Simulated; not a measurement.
# BaAlGeH, r2SCAN: a self-consistent calculation at fixed positions

Program: an electronic-structure code (development build), plane waves with its own PAW datasets. The cell is strained, with displaced atoms. It was generated, and needn't be a real material.

## Input

Lengths are in Å, energies in eV and positions fractional. Keys for the starting density, mixing and convergence are left out.

```yaml
crystal:
  lattice:
    - [2.232459, 3.886759, -0.013238]
    - [-2.225521, 3.882753, -0.008696]
    - [-0.005453, -0.015203, 5.285726]
  atoms:
    - { symbol: Ba, position: [0.062115, 0.967751, 0.945624] }
    - { symbol: Al, position: [0.649288, 0.692156, 0.536909] }
    - { symbol: Ge, position: [0.340939, 0.355736, 0.433343] }
    - { symbol: H, position: [0.628675, 0.69191, 0.888215] }
kpoints:
  mp_grid: { grid: [5, 5, 4], shift: [0.5, 0.5, 0.0] }
magnetization:
  spin_polarized: false
scf:
  occupations: { method: fermi_dirac }
  lower_state_search: "off"
hamiltonian:
  pseudopotentials: { kind: paw }
  xc: r2scan
basis:
  ecutwfc: 500
```

## Result

- Free energy: -10825.7243 eV per cell, -2706.4311 eV per atom (its zero depends on the PAW datasets)
- Energy extrapolated to zero smearing: -10825.7242 eV per cell
- Valence electrons: 28
- k-points at the start of the run: 51
- Spin: not polarised

Electrons near each atom are the smooth valence density's integral over a sphere (radii in Å: Ba 1.40, Al 1.40, Ge 1.40, H 0.66). The spheres may overlap, only waves up to 11 Å⁻¹ are summed, and the values aren't ionic charges.

| Atom | Electrons |
|---|---|
| Ba 1 | 7.40 |
| Al 2 | 2.03 |
| Ge 3 | 12.95 |
| H 4 | 0.69 |

Long-wave Fourier components of the smooth valence density, as its integral over the cell times exp(-iG·r), in electrons:

| h k l | d, Å | Re | Im |
|---|---|---|---|
| 0 0 1 | 5.286 | -5.89 | -1.74 |
| 1 1 0 | 3.885 | 0.29 | 7.93 |
| 1 0 0 | 3.870 | -2.65 | -9.78 |
| 0 1 0 | 3.864 | -2.68 | -5.97 |
| 1 1 -1 | 3.139 | 1.80 | -11.6 |
| 1 0 -1 | 3.129 | 11.4 | 3.46 |
| 1 1 1 | 3.122 | 11.0 | -7.05 |
| 0 1 -1 | 3.121 | 13.0 | 4.41 |
| 0 1 1 | 3.118 | 4.90 | 11.3 |
| 1 0 1 | 3.115 | 4.56 | 9.20 |
| 0 0 2 | 2.643 | 8.24 | 8.80 |
| 2 1 0 | 2.241 | 9.53 | -2.54 |
| 1 2 0 | 2.238 | 9.56 | -2.56 |
| 1 -1 0 | 2.229 | 9.61 | 0.09 |

This state isn't known to be the ground state.
